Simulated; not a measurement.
# Sb8Se8I8, r2SCAN: a self-consistent calculation at fixed positions

Program: an electronic-structure code (development build), plane waves with its own PAW datasets. The cell is strained, with displaced atoms. It was generated, and needn't be a real material.

## Input

Lengths are in Å, energies in eV and positions fractional. Keys for the starting density, mixing and convergence are left out.

```yaml
crystal:
  lattice:
    - [8.457675, 4.093699, 0.078101]
    - [0.024611, 8.135528, 0.044895]
    - [0.06662, 0.056633, 10.091658]
  atoms:
    - { symbol: Sb, position: [0.12146, 0.06265, 0.127524] }
    - { symbol: Sb, position: [0.120418, 0.558894, 0.129081] }
    - { symbol: Sb, position: [0.382879, 0.179529, 0.627884] }
    - { symbol: Sb, position: [0.380107, 0.686944, 0.628242] }
    - { symbol: Sb, position: [0.61797, 0.311883, 0.368857] }
    - { symbol: Sb, position: [0.620592, 0.815521, 0.370338] }
    - { symbol: Sb, position: [0.878683, 0.430188, 0.870869] }
    - { symbol: Sb, position: [0.881677, 0.941916, 0.868083] }
    - { symbol: Se, position: [0.8367, 0.209475, 0.046964] }
    - { symbol: Se, position: [0.835269, 0.709507, 0.051367] }
    - { symbol: Se, position: [0.671133, 0.034063, 0.553597] }
    - { symbol: Se, position: [0.668572, 0.539249, 0.551555] }
    - { symbol: Se, position: [0.33452, 0.453756, 0.451003] }
    - { symbol: Se, position: [0.339379, 0.950299, 0.452956] }
    - { symbol: Se, position: [0.169686, 0.290436, 0.953768] }
    - { symbol: Se, position: [0.165104, 0.792913, 0.956756] }
    - { symbol: I, position: [0.520495, 0.361202, 0.822965] }
    - { symbol: I, position: [0.518003, 0.863773, 0.831217] }
    - { symbol: I, position: [0.983901, 0.381654, 0.326007] }
    - { symbol: I, position: [0.993106, 0.882435, 0.327996] }
    - { symbol: I, position: [0.019277, 0.116268, 0.671793] }
    - { symbol: I, position: [0.017668, 0.612096, 0.667593] }
    - { symbol: I, position: [0.482035, 0.133792, 0.178093] }
    - { symbol: I, position: [0.488845, 0.625428, 0.175664] }
kpoints:
  mp_grid: { grid: [2, 3, 2], shift: [0.0, 0.5, 0.5] }
magnetization:
  spin_polarized: false
scf:
  occupations: { method: fermi_dirac }
  lower_state_search: "off"
hamiltonian:
  pseudopotentials: { kind: paw }
  xc: r2scan
basis:
  ecutwfc: 500
```

## Result

- Free energy: -156049.1631 eV per cell, -6502.0485 eV per atom (its zero depends on the PAW datasets)
- Energy extrapolated to zero smearing: -156049.1630 eV per cell
- Valence electrons: 384
- k-points at the start of the run: 6
- Spin: not polarised

Electrons near each atom are the smooth valence density's integral over a sphere (radii in Å: Sb 1.40, Se 1.40, I 1.40). The spheres may overlap, only waves up to 11 Å⁻¹ are summed, and the values aren't ionic charges.

| Atom | Electrons |
|---|---|
| Sb 1 | 13.00 |
| Sb 2 | 12.99 |
| Sb 3 | 12.97 |
| Sb 4 | 12.98 |
| Sb 5 | 12.97 |
| Sb 6 | 12.98 |
| Sb 7 | 12.95 |
| Sb 8 | 12.95 |
| Se 9 | 15.12 |
| Se 10 | 15.06 |
| Se 11 | 15.08 |
| Se 12 | 15.07 |
| Se 13 | 15.10 |
| Se 14 | 15.14 |
| Se 15 | 15.09 |
| Se 16 | 15.10 |
| I 17 | 15.10 |
| I 18 | 15.10 |
| I 19 | 15.11 |
| I 20 | 15.12 |
| I 21 | 15.11 |
| I 22 | 15.10 |
| I 23 | 15.11 |
| I 24 | 15.11 |

Long-wave Fourier components of the smooth valence density, as the integral over the cell of the density times exp(-iG·r), in electrons:

| h k l | d, Å | Re | Im |
|---|---|---|---|
| 0 0 1 | 10.091 | -0.94 | -0.68 |
| 1 0 0 | 8.445 | -0.03 | -0.16 |
| 1 1 0 | 7.346 | 0.30 | -1.41 |
| 0 1 0 | 7.312 | 0.70 | -1.36 |
| 1 0 1 | 6.518 | 50.5 | -0.13 |
| 1 0 -1 | 6.435 | 54.5 | 0.31 |
| 1 1 1 | 5.984 | 1.54 | -0.40 |
| 0 1 1 | 5.933 | 0.88 | -0.11 |
| 0 1 -1 | 5.909 | -0.59 | -3.20 |
| 1 1 -1 | 5.895 | 0.28 | -1.53 |
| 0 0 2 | 5.045 | 21.5 | -2.44 |
| 2 1 0 | 4.642 | 2.35 | -0.19 |
| 1 -1 0 | 4.616 | -0.28 | -0.23 |
| 1 0 2 | 4.356 | -14.8 | -3.73 |

This state isn't known to be the ground state.
